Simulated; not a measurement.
# P2Au2In2, r2SCAN: a self-consistent calculation at fixed positions

Program: an electronic-structure code (development build), plane waves with its own PAW datasets. The cell is a known structure type with other elements put in, at an estimated volume. It was generated, and needn't be a real material.

## Input

Lengths are in Å, energies in eV and positions fractional. Keys for the starting density, mixing and convergence are left out.

```yaml
crystal:
  lattice:
    - [4.283784, 0.0, 0.0]
    - [-2.141892, 3.709868, 0.0]
    - [0.0, 0.0, 7.941904]
  atoms:
    - { symbol: P, position: [0.3333, 0.6667, 0.75] }
    - { symbol: P, position: [0.6666, 0.3333, 0.25] }
    - { symbol: Au, position: [0.3333, 0.6667, 0.25] }
    - { symbol: Au, position: [0.6666, 0.3333, 0.75] }
    - { symbol: In, position: [0.0, 0.0, 0.0] }
    - { symbol: In, position: [0.0, 0.0, 0.5] }
kpoints:
  mp_grid: { grid: [5, 5, 3], shift: [0.0, 0.0, 0.0] }
magnetization:
  spin_polarized: false
scf:
  occupations: { method: fermi_dirac }
  lower_state_search: "off"
hamiltonian:
  pseudopotentials: { kind: paw }
  xc: r2scan
basis:
  ecutwfc: 500
```

## Result

- Free energy: -39068.4461 eV per cell, -6511.4077 eV per atom (its zero depends on the PAW datasets)
- Energy extrapolated to zero smearing: -39068.4045 eV per cell
- Valence electrons: 74
- k-points at the start of the run: 18
- Spin: not polarised

Electrons near each atom are the smooth valence density's integral over a sphere (radii in Å: P 1.39, Au 1.40, In 1.40). The spheres may overlap, only waves up to 11 Å⁻¹ are summed, and the values aren't ionic charges.

| Atom | Electrons |
|---|---|
| P 1 | 4.53 |
| P 2 | 4.53 |
| Au 3 | 17.99 |
| Au 4 | 17.99 |
| In 5 | 11.28 |
| In 6 | 11.28 |

Long-wave Fourier components of the smooth valence density, as its integral over the cell times exp(-iG·r), in electrons:

| h k l | d, Å | Re | Im |
|---|---|---|---|
| 0 0 2 | 3.971 | -15.5 | 0.00 |
| 0 1 0 | 3.710 | 1.37 | 0.00 |
| 1 0 0 | 3.710 | 1.36 | -0.01 |
| 1 -1 0 | 3.710 | 1.36 | -0.01 |
| 0 1 1 | 3.361 | 18.4 | 0.00 |
| 0 1 -1 | 3.361 | -18.4 | 0.00 |
| 1 0 1 | 3.361 | -18.4 | -0.01 |
| 1 0 -1 | 3.361 | 18.4 | 0.01 |
| 1 -1 1 | 3.361 | 18.4 | 0.01 |
| 1 -1 -1 | 3.361 | -18.4 | -0.01 |
| 0 1 2 | 2.711 | 25.7 | 0.00 |
| 0 1 -2 | 2.711 | 25.7 | 0.00 |
| 1 0 2 | 2.711 | 25.7 | 0.00 |
| 1 0 -2 | 2.711 | 25.7 | 0.00 |

This state isn't known to be the ground state.
